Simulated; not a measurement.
# C4Mo8, r2SCAN: a self-consistent calculation at fixed positions

Program: an electronic-structure code (development build), plane waves with its own PAW datasets. The cell is strained, with displaced atoms. It was generated, and needn't be a real material.

## Input

Lengths are in Å, energies in eV and positions fractional. Keys for the starting density, mixing and convergence are left out.

```yaml
crystal:
  lattice:
    - [4.684909, -0.002818, 0.001211]
    - [-0.003586, 5.94782, -0.000612]
    - [0.001333, -0.000529, 5.142656]
  atoms:
    - { symbol: C, position: [0.020102, 0.366497, 0.239161] }
    - { symbol: C, position: [0.535214, 0.131544, 0.773691] }
    - { symbol: C, position: [0.008281, 0.61086, 0.736389] }
    - { symbol: C, position: [0.47234, 0.850552, 0.28176] }
    - { symbol: Mo, position: [0.221665, 0.153486, 0.069718] }
    - { symbol: Mo, position: [0.253326, 0.364091, 0.556433] }
    - { symbol: Mo, position: [0.73534, 0.375691, 0.924169] }
    - { symbol: Mo, position: [0.787485, 0.115477, 0.410174] }
    - { symbol: Mo, position: [0.752757, 0.898971, 0.914955] }
    - { symbol: Mo, position: [0.738443, 0.625937, 0.431367] }
    - { symbol: Mo, position: [0.216821, 0.63192, 0.054661] }
    - { symbol: Mo, position: [0.269532, 0.880985, 0.59715] }
kpoints:
  mp_grid: { grid: [4, 3, 4], shift: [0.0, 0.5, 0.5] }
magnetization:
  spin_polarized: false
scf:
  occupations: { method: fermi_dirac }
  lower_state_search: "off"
hamiltonian:
  pseudopotentials: { kind: paw }
  xc: r2scan
basis:
  ecutwfc: 500
```

## Result

- Free energy: -40745.3716 eV per cell, -3395.4476 eV per atom (its zero depends on the PAW datasets)
- Energy extrapolated to zero smearing: -40745.2688 eV per cell
- Valence electrons: 128
- k-points at the start of the run: 24
- Spin: not polarised

Electrons near each atom are the smooth valence density's integral over a sphere (radii in Å: C 1.06, Mo 1.40). The spheres may overlap, only waves up to 11 Å⁻¹ are summed, and the values aren't ionic charges.

| Atom | Electrons |
|---|---|
| C 1 | 4.66 |
| C 2 | 4.51 |
| C 3 | 4.39 |
| C 4 | 4.26 |
| Mo 5 | 13.40 |
| Mo 6 | 13.18 |
| Mo 7 | 13.31 |
| Mo 8 | 13.03 |
| Mo 9 | 13.18 |
| Mo 10 | 13.14 |
| Mo 11 | 13.29 |
| Mo 12 | 13.28 |

Long-wave Fourier components of the smooth valence density, as its integral over the cell times exp(-iG·r), in electrons:

| h k l | d, Å | Re | Im |
|---|---|---|---|
| 0 1 0 | 5.948 | 0.75 | -2.77 |
| 0 0 1 | 5.143 | 0.75 | 1.99 |
| 1 0 0 | 4.685 | 3.65 | -0.32 |
| 0 1 -1 | 3.891 | 1.83 | -3.60 |
| 0 1 1 | 3.890 | -2.54 | -0.62 |
| 1 -1 0 | 3.683 | -5.13 | 4.26 |
| 1 1 0 | 3.678 | -6.07 | -0.41 |
| 1 0 1 | 3.464 | 2.56 | -3.37 |
| 1 0 -1 | 3.462 | 2.59 | 2.90 |
| 1 -1 1 | 2.995 | 5.30 | -4.53 |
| 1 -1 -1 | 2.993 | -11.6 | 2.10 |
| 1 1 1 | 2.992 | -4.85 | 4.86 |
| 1 1 -1 | 2.991 | 8.27 | 3.81 |
| 0 2 0 | 2.974 | -1.44 | 0.06 |

This state isn't known to be the ground state.
